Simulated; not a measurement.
# YPt3, a composed functional: a self-consistent calculation at fixed positions

Program: an electronic-structure code (development build), plane waves with its own PAW datasets. The cell is a known structure type with other elements put in, then strained and with its atoms displaced. It was generated, and needn't be a real material.

## Input

Lengths are in Å, energies in eV and positions fractional. Keys for the starting density, mixing and convergence are left out.

```yaml
crystal:
  lattice:
    - [4.087167, 0.001946, 7.1e-05]
    - [0.001946, 4.086449, 0.006239]
    - [7.1e-05, 0.006239, 4.082526]
  atoms:
    - { symbol: "Y", position: [0.032904, 0.968155, 0.041829] }
    - { symbol: Pt, position: [0.057318, 0.548974, 0.481645] }
    - { symbol: Pt, position: [0.439796, 0.975483, 0.490715] }
    - { symbol: Pt, position: [0.431811, 0.52181, 0.008237] }
kpoints:
  mp_grid: { grid: [5, 5, 5], shift: [0.0, 0.5, 0.5] }
magnetization:
  spin_polarized: false
scf:
  occupations: { method: fermi_dirac, width: 0.0423 }
  lower_state_search: "off"
hamiltonian:
  pseudopotentials: { kind: paw }
  xc: { exchange: { b88: 0.67, rpw86: 0.33 }, correlation: pbesol }
basis:
  ecutwfc: 420
```

## Result

- Free energy: -41652.1238 eV per cell, -10413.0309 eV per atom (its zero depends on the PAW datasets)
- Energy extrapolated to zero smearing: -41652.1159 eV per cell
- Valence electrons: 65
- k-points at the start of the run: 63
- Spin: not polarised

Electrons near each atom are the smooth valence density's integral over a sphere (radii in Å: Y 1.40, Pt 1.40). The spheres may overlap, only waves up to 11 Å⁻¹ are summed, and the values aren't ionic charges.

| Atom | Electrons |
|---|---|
| Y 1 | 9.58 |
| Pt 2 | 17.45 |
| Pt 3 | 17.35 |
| Pt 4 | 17.30 |

Long-wave Fourier components of the smooth valence density, as its integral over the cell times exp(-iG·r), in electrons:

| h k l | d, Å | Re | Im |
|---|---|---|---|
| 1 0 0 | 4.087 | -5.26 | -17.0 |
| 0 1 0 | 4.086 | -5.97 | 9.51 |
| 0 0 1 | 4.082 | -6.58 | -4.95 |
| 0 1 1 | 2.893 | -5.21 | -2.57 |
| 1 1 0 | 2.891 | -2.14 | 4.14 |
| 1 0 1 | 2.889 | -5.91 | 0.74 |
| 1 -1 0 | 2.888 | -7.18 | 1.73 |
| 1 0 -1 | 2.888 | -3.59 | 3.51 |
| 0 1 -1 | 2.884 | -6.82 | -2.12 |
| 1 1 1 | 2.362 | 25.6 | 1.24 |
| 1 -1 -1 | 2.360 | 26.8 | 4.26 |
| 1 1 -1 | 2.357 | 24.6 | 1.69 |
| 1 -1 1 | 2.356 | 26.2 | 4.59 |
| 2 0 0 | 2.044 | 16.7 | 3.97 |

This state isn't known to be the ground state.
